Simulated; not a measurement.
# Cu4S6SnIr, LDA: a self-consistent calculation at fixed positions

Program: an electronic-structure code (development build), plane waves with its own PAW datasets. The cell is a crystal's, with a point defect. It was generated, and needn't be a real material.

## Input

Lengths are in Å, energies in eV and positions fractional. Keys for the starting density, mixing and convergence are left out.

```yaml
crystal:
  lattice:
    - [6.435198, 0.11098, 0.103279]
    - [3.121373, -5.427651, -0.004812]
    - [2.042723, -0.024614, -5.938674]
  atoms:
    - { symbol: Cu, position: [0.264049, 0.475798, 0.492191] }
    - { symbol: Cu, position: [0.73309, 0.515171, 0.998516] }
    - { symbol: Cu, position: [0.387273, 0.15881, 0.023263] }
    - { symbol: Cu, position: [0.554633, 0.826085, 0.548997] }
    - { symbol: S, position: [0.770056, 0.144779, 0.883921] }
    - { symbol: S, position: [0.941717, 0.837519, 0.366996] }
    - { symbol: S, position: [0.607704, 0.488385, 0.407214] }
    - { symbol: S, position: [0.121004, 0.477241, 0.845961] }
    - { symbol: S, position: [0.467844, 0.834304, 0.87424] }
    - { symbol: S, position: [0.302827, 0.166321, 0.368639] }
    - { symbol: Sn, position: [0.087769, 0.845628, 0.996179] }
    - { symbol: Ir, position: [0.926376, 0.197143, 0.509468] }
kpoints:
  mp_grid: { grid: [4, 4, 3], shift: [0.5, 0.5, 0.5] }
magnetization:
  spin_polarized: false
scf:
  occupations: { method: fermi_dirac, width: 0.0293 }
  lower_state_search: "off"
hamiltonian:
  pseudopotentials: { kind: paw }
  xc: lda
total_charge: 1
basis:
  ecutwfc: 420
```

## Result

- Free energy: -48993.8182 eV per cell, -4082.8182 eV per atom (its zero depends on the PAW datasets)
- Energy extrapolated to zero smearing: -48993.8110 eV per cell
- Valence electrons: 142
- k-points at the start of the run: 24
- Spin: not polarised

Electrons near each atom are the smooth valence density's integral over a sphere (radii in Å: Cu 1.40, S 1.32, Sn 1.40, Ir 1.40). The spheres may overlap, only waves up to 11 Å⁻¹ are summed, and the values aren't ionic charges.

| Atom | Electrons |
|---|---|
| Cu 1 | 19.16 |
| Cu 2 | 18.73 |
| Cu 3 | 19.11 |
| Cu 4 | 19.08 |
| S 5 | 5.58 |
| S 6 | 5.41 |
| S 7 | 5.59 |
| S 8 | 5.45 |
| S 9 | 5.98 |
| S 10 | 5.78 |
| Sn 11 | 12.71 |
| Ir 12 | 16.10 |

Long-wave Fourier components of the smooth valence density, as its integral over the cell times exp(-iG·r), in electrons:

| h k l | d, Å | Re | Im |
|---|---|---|---|
| 0 0 1 | 5.970 | -2.91 | 4.10 |
| 0 1 0 | 5.480 | -5.24 | -4.86 |
| 1 0 0 | 5.432 | -11.8 | -4.47 |
| 1 1 0 | 5.253 | -10.9 | -10.4 |
| 1 0 1 | 4.686 | -5.03 | 3.88 |
| 1 1 1 | 4.628 | 2.61 | -5.65 |
| 0 1 1 | 4.077 | -1.55 | -2.14 |
| 0 1 -1 | 3.998 | 10.5 | -4.19 |
| 1 0 -1 | 3.572 | 4.07 | 8.33 |
| 1 1 -1 | 3.494 | -8.62 | -3.76 |
| 1 -1 0 | 3.192 | 6.06 | 2.33 |
| 2 1 1 | 3.146 | -2.44 | 6.06 |
| 1 2 0 | 3.083 | 2.05 | 0.17 |
| 2 1 0 | 3.058 | 71.7 | 24.6 |

This state isn't known to be the ground state.
